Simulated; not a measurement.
# As2Ge2Li2SnAg, PBE: a self-consistent calculation at fixed positions

Program: an electronic-structure code (development build), plane waves with its own PAW datasets. The cell is a stack of two films. It was generated, and needn't be a real material.

## Input

Lengths are in Å, energies in eV and positions fractional. Keys for the starting density, mixing and convergence are left out.

```yaml
crystal:
  lattice:
    - [4.333316, -0.012683, 0.190419]
    - [-2.074194, 3.691288, -0.098879]
    - [0.441394, -0.022347, 10.04296]
  atoms:
    - { symbol: As, position: [0.000876, 0.512139, 0.186645] }
    - { symbol: As, position: [0.422685, 0.224489, 0.444277] }
    - { symbol: Ge, position: [0.406224, 0.22033, 0.071721] }
    - { symbol: Ge, position: [0.838394, 0.937691, 0.332005] }
    - { symbol: Li, position: [0.838563, 0.535486, 0.940465] }
    - { symbol: Li, position: [0.519558, 0.87942, 0.712912] }
    - { symbol: Sn, position: [0.846593, 0.53754, 0.594783] }
    - { symbol: Ag, position: [0.175757, 0.203397, 0.82373] }
kpoints:
  mp_grid: { grid: [5, 5, 2], shift: [0.5, 0.5, 0.5] }
magnetization:
  spin_polarized: false
scf:
  occupations: { method: fermi_dirac }
  lower_state_search: "off"
hamiltonian:
  pseudopotentials: { kind: paw }
  xc: pbe
basis:
  ecutwfc: 420
```

## Result

- Free energy: -32324.0171 eV per cell, -4040.5021 eV per atom (its zero depends on the PAW datasets)
- Energy extrapolated to zero smearing: -32323.9563 eV per cell
- Valence electrons: 97
- k-points at the start of the run: 25
- Spin: not polarised

Electrons near each atom are the smooth valence density's integral over a sphere (radii in Å: As 1.40, Ge 1.40, Li 1.40, Sn 1.40, Ag 1.40). The spheres may overlap, only waves up to 11 Å⁻¹ are summed, and the values aren't ionic charges.

| Atom | Electrons |
|---|---|
| As 1 | 14.04 |
| As 2 | 14.20 |
| Ge 3 | 12.83 |
| Ge 4 | 12.82 |
| Li 5 | 3.09 |
| Li 6 | 2.82 |
| Sn 7 | 12.39 |
| Ag 8 | 18.02 |

Long-wave Fourier components of the smooth valence density, as its integral over the cell times exp(-iG·r), in electrons:

| h k l | d, Å | Re | Im |
|---|---|---|---|
| 0 0 1 | 10.014 | -3.25 | -8.20 |
| 0 0 2 | 5.007 | -3.85 | 3.11 |
| 1 0 0 | 3.764 | 9.02 | -5.24 |
| 1 -1 0 | 3.691 | 13.9 | -21.9 |
| 0 1 0 | 3.685 | -3.27 | -26.4 |
| 1 0 1 | 3.613 | 12.3 | -16.1 |
| 1 -1 1 | 3.553 | -0.81 | 12.8 |
| 0 1 -1 | 3.463 | -7.17 | -7.87 |
| 0 1 1 | 3.454 | 3.37 | -8.68 |
| 1 0 -1 | 3.440 | -6.58 | -14.1 |
| 1 -1 -1 | 3.380 | 1.83 | -4.85 |
| 0 0 3 | 3.338 | -12.1 | -8.58 |
| 1 0 2 | 3.122 | -15.1 | -1.62 |
| 1 -1 2 | 3.087 | -13.6 | 4.00 |

This state isn't known to be the ground state.
